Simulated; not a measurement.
# PbRb2Cl6, BLYP: a self-consistent calculation at fixed positions

Program: an electronic-structure code (development build), plane waves with its own PAW datasets. The cell is strained, with displaced atoms. It was generated, and needn't be a real material.

## Input

Lengths are in Å, energies in eV and positions fractional. Keys for the starting density, mixing and convergence are left out.

```yaml
crystal:
  lattice:
    - [0.007061, 5.12839, 5.086895]
    - [5.154801, -0.017141, 5.111096]
    - [5.132983, 5.130773, 0.004678]
  atoms:
    - { symbol: Pb, position: [0.016159, 0.046962, 0.946516] }
    - { symbol: Rb, position: [0.261504, 0.254262, 0.228818] }
    - { symbol: Rb, position: [0.771076, 0.775212, 0.675879] }
    - { symbol: Cl, position: [0.758422, 0.26495, 0.219592] }
    - { symbol: Cl, position: [0.23878, 0.749981, 0.247933] }
    - { symbol: Cl, position: [0.228386, 0.777109, 0.730288] }
    - { symbol: Cl, position: [0.767441, 0.270991, 0.753541] }
    - { symbol: Cl, position: [0.269629, 0.210206, 0.706241] }
    - { symbol: Cl, position: [0.772986, 0.697136, 0.276318] }
kpoints:
  mp_grid: { grid: [3, 3, 3], shift: [0.5, 0.5, 0.0] }
magnetization:
  spin_polarized: false
scf:
  occupations: { method: fermi_dirac, width: 0.0331 }
  lower_state_search: "off"
hamiltonian:
  pseudopotentials: { kind: paw }
  xc: blyp
basis:
  ecutwfc: 420
```

## Result

- Free energy: -25011.0175 eV per cell, -2779.0019 eV per atom (its zero depends on the PAW datasets)
- Energy extrapolated to zero smearing: -25011.0175 eV per cell
- Valence electrons: 74
- k-points at the start of the run: 14
- Spin: not polarised

Electrons near each atom are the smooth valence density's integral over a sphere (radii in Å: Pb 1.40, Rb 1.40, Cl 1.28). The spheres may overlap, only waves up to 11 Å⁻¹ are summed, and the values aren't ionic charges.

| Atom | Electrons |
|---|---|
| Pb 1 | 12.28 |
| Rb 2 | 7.43 |
| Rb 3 | 7.44 |
| Cl 4 | 6.19 |
| Cl 5 | 6.16 |
| Cl 6 | 6.21 |
| Cl 7 | 6.30 |
| Cl 8 | 6.41 |
| Cl 9 | 6.15 |

Long-wave Fourier components of the smooth valence density, as the integral over the cell of the density times exp(-iG·r), in electrons:

| h k l | d, Å | Re | Im |
|---|---|---|---|
| 0 1 0 | 5.942 | 11.0 | -3.22 |
| 1 1 1 | 5.916 | 16.3 | -0.20 |
| 0 0 1 | 5.909 | 6.53 | 2.73 |
| 1 0 0 | 5.905 | 14.1 | -1.10 |
| 0 1 1 | 5.140 | 8.28 | 0.42 |
| 1 0 1 | 5.138 | 8.41 | 1.54 |
| 1 1 0 | 5.097 | 8.14 | -5.32 |
| 1 -1 0 | 3.639 | 9.38 | -3.97 |
| 1 2 1 | 3.629 | 10.4 | -7.92 |
| 1 1 2 | 3.629 | 8.12 | 7.25 |
| 0 1 -1 | 3.625 | 7.47 | -13.0 |
| 2 1 1 | 3.612 | 10.4 | -0.18 |
| 1 0 -1 | 3.609 | 8.60 | -5.11 |
| 0 2 1 | 3.106 | 6.59 | -1.04 |

This state isn't known to be the ground state.
